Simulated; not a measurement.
# Se4Eu2, RPBE +U with spin-orbit coupling: a self-consistent calculation at fixed positions

Program: an electronic-structure code (development build), plane waves with its own PAW datasets. The cell is a known structure type with other elements put in, at an estimated volume. It was generated, and needn't be a real material.

## Input

Lengths are in Å, energies in eV and positions fractional. Keys for the starting density, mixing and convergence are left out.

```yaml
crystal:
  lattice:
    - [4.742618, 0.0, 0.0]
    - [0.0, 4.276115, 0.0]
    - [-2.00859, 0.0, 8.693225]
  atoms:
    - { symbol: Se, position: [0.0491, 0.25, 0.614] }
    - { symbol: Se, position: [0.9509, 0.75, 0.386] }
    - { symbol: Eu, position: [0.4108, 0.25, 0.2901] }
    - { symbol: Eu, position: [0.5892, 0.75, 0.7099] }
    - { symbol: Se, position: [0.8006, 0.25, 0.0156] }
    - { symbol: Se, position: [0.1994, 0.75, 0.9844] }
kpoints:
  mp_grid: { grid: [4, 4, 2], shift: [0.0, 0.0, 0.5] }
magnetization:
  noncollinear: true
  spin_orbit: true
scf:
  occupations: { method: fermi_dirac }
hamiltonian:
  pseudopotentials: { kind: paw_fr }
  xc: rpbe
  hubbard:
    projectors: all-electron-ortho-atomic
    sites: [{ species: Eu, l: f, u: 2.22, j: 0.5 }]
basis:
  ecutwfc: 420
```

## Result

- Free energy: -39471.2724 eV per cell, -6578.5454 eV per atom (its zero depends on the PAW datasets)
- Energy extrapolated to zero smearing: -39471.0819 eV per cell
- Valence electrons: 98
- k-points at the start of the run: 12
- Spin: spinor wavefunctions, with every site's spin moment under 0.01 μB

Electrons near each atom are the smooth valence density's integral over a sphere (radii in Å: Se 1.40, Eu 1.40). The spheres may overlap, only waves up to 11 Å⁻¹ are summed, and the values aren't ionic charges.

| Atom | Electrons |
|---|---|
| Se 1 | 14.91 |
| Se 2 | 14.91 |
| Eu 3 | 14.49 |
| Eu 4 | 14.49 |
| Se 5 | 14.75 |
| Se 6 | 14.75 |

Eigenvalues of the Hubbard occupation matrices (spin and orbital together):

- Eu 3 4f: 0.04 0.04 0.05 0.05 0.07 0.07 0.08 0.08 1.00 1.00 1.00 1.00 1.00 1.00
- Eu 4 4f: 0.04 0.04 0.05 0.05 0.07 0.07 0.08 0.08 1.00 1.00 1.00 1.00 1.00 1.00

Long-wave Fourier components of the smooth valence density, as its integral over the cell times exp(-iG·r), in electrons:

| h k l | d, Å | Re | Im |
|---|---|---|---|
| 0 0 1 | 8.693 | -0.35 | 0.00 |
| 1 0 0 | 4.621 | 12.6 | 0.00 |
| 1 0 -1 | 4.524 | -0.66 | 0.00 |
| 0 0 2 | 4.347 | 7.58 | 0.00 |
| 0 1 1 | 3.837 | -8.22 | 0.00 |
| 0 1 -1 | 3.837 | 8.22 | 0.00 |
| 1 0 1 | 3.746 | -9.79 | 0.00 |
| 1 0 -2 | 3.596 | 24.0 | 0.00 |
| 1 1 0 | 3.139 | 3.86 | 0.00 |
| 1 -1 0 | 3.139 | -3.86 | 0.00 |
| 1 1 -1 | 3.108 | -0.70 | 0.00 |
| 1 -1 -1 | 3.108 | 0.70 | 0.00 |
| 0 1 2 | 3.048 | -16.6 | 0.00 |
| 0 1 -2 | 3.048 | 16.6 | 0.00 |

A later search on this cell and these settings reached a state 1433 meV per atom lower, so the state above isn't the ground state.
